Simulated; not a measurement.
# Th2O2S2, a composed functional: a self-consistent calculation at fixed positions

Program: an electronic-structure code (development build), plane waves with its own PAW datasets. The cell is strained, with displaced atoms. It was generated, and needn't be a real material.

## Input

Lengths are in Å, energies in eV and positions fractional. Keys for the starting density, mixing and convergence are left out.

```yaml
crystal:
  lattice:
    - [3.973681, -0.071742, 0.052504]
    - [-0.071742, 3.936677, -0.005025]
    - [0.089375, -0.008554, 6.735495]
  atoms:
    - { symbol: Th, position: [0.002197, 0.519274, 0.210505] }
    - { symbol: Th, position: [0.52189, 0.018905, 0.801166] }
    - { symbol: O, position: [0.006563, 0.003554, 0.99556] }
    - { symbol: O, position: [0.491493, 0.505104, 0.99267] }
    - { symbol: S, position: [0.967471, 0.499442, 0.628819] }
    - { symbol: S, position: [0.519296, 0.024729, 0.359479] }
kpoints:
  mp_grid: { grid: [5, 5, 3], shift: [0.0, 0.5, 0.0] }
magnetization:
  spin_polarized: false
scf:
  occupations: { method: fermi_dirac }
  lower_state_search: "off"
hamiltonian:
  pseudopotentials: { kind: paw }
  xc: { exchange: { rpw86: 0.83, slater: 0.17 }, correlation: pbesol }
basis:
  ecutwfc: 420
```

## Result

- Free energy: -29474.8496 eV per cell, -4912.4749 eV per atom (its zero depends on the PAW datasets)
- Energy extrapolated to zero smearing: -29474.8496 eV per cell
- Valence electrons: 48
- k-points at the start of the run: 38
- Spin: not polarised

Electrons near each atom are the smooth valence density's integral over a sphere (radii in Å: Th 1.40, O 0.95, S 1.32). The spheres may overlap, only waves up to 11 Å⁻¹ are summed, and the values aren't ionic charges.

| Atom | Electrons |
|---|---|
| Th 1 | 8.53 |
| Th 2 | 8.59 |
| O 3 | 5.76 |
| O 4 | 5.76 |
| S 5 | 5.51 |
| S 6 | 5.49 |

Long-wave Fourier components of the smooth valence density, as its integral over the cell times exp(-iG·r), in electrons:

| h k l | d, Å | Re | Im |
|---|---|---|---|
| 0 0 1 | 6.734 | 9.75 | 0.00 |
| 1 0 0 | 3.971 | 0.00 | 1.54 |
| 0 1 0 | 3.935 | -0.04 | -0.55 |
| 1 0 1 | 3.461 | -1.38 | -5.58 |
| 0 1 -1 | 3.400 | -0.15 | -3.84 |
| 0 1 1 | 3.395 | 1.28 | 4.51 |
| 1 0 -1 | 3.381 | 0.37 | 3.39 |
| 0 0 2 | 3.367 | 0.92 | 1.24 |
| 1 -1 0 | 2.847 | -3.07 | -0.60 |
| 1 1 0 | 2.746 | -2.16 | 1.20 |
| 1 -1 1 | 2.642 | 9.35 | 1.04 |
| 1 -1 -1 | 2.603 | 9.42 | 0.07 |
| 1 0 2 | 2.602 | 0.06 | -7.88 |
| 0 1 -2 | 2.561 | -0.70 | -6.47 |

This state isn't known to be the ground state.
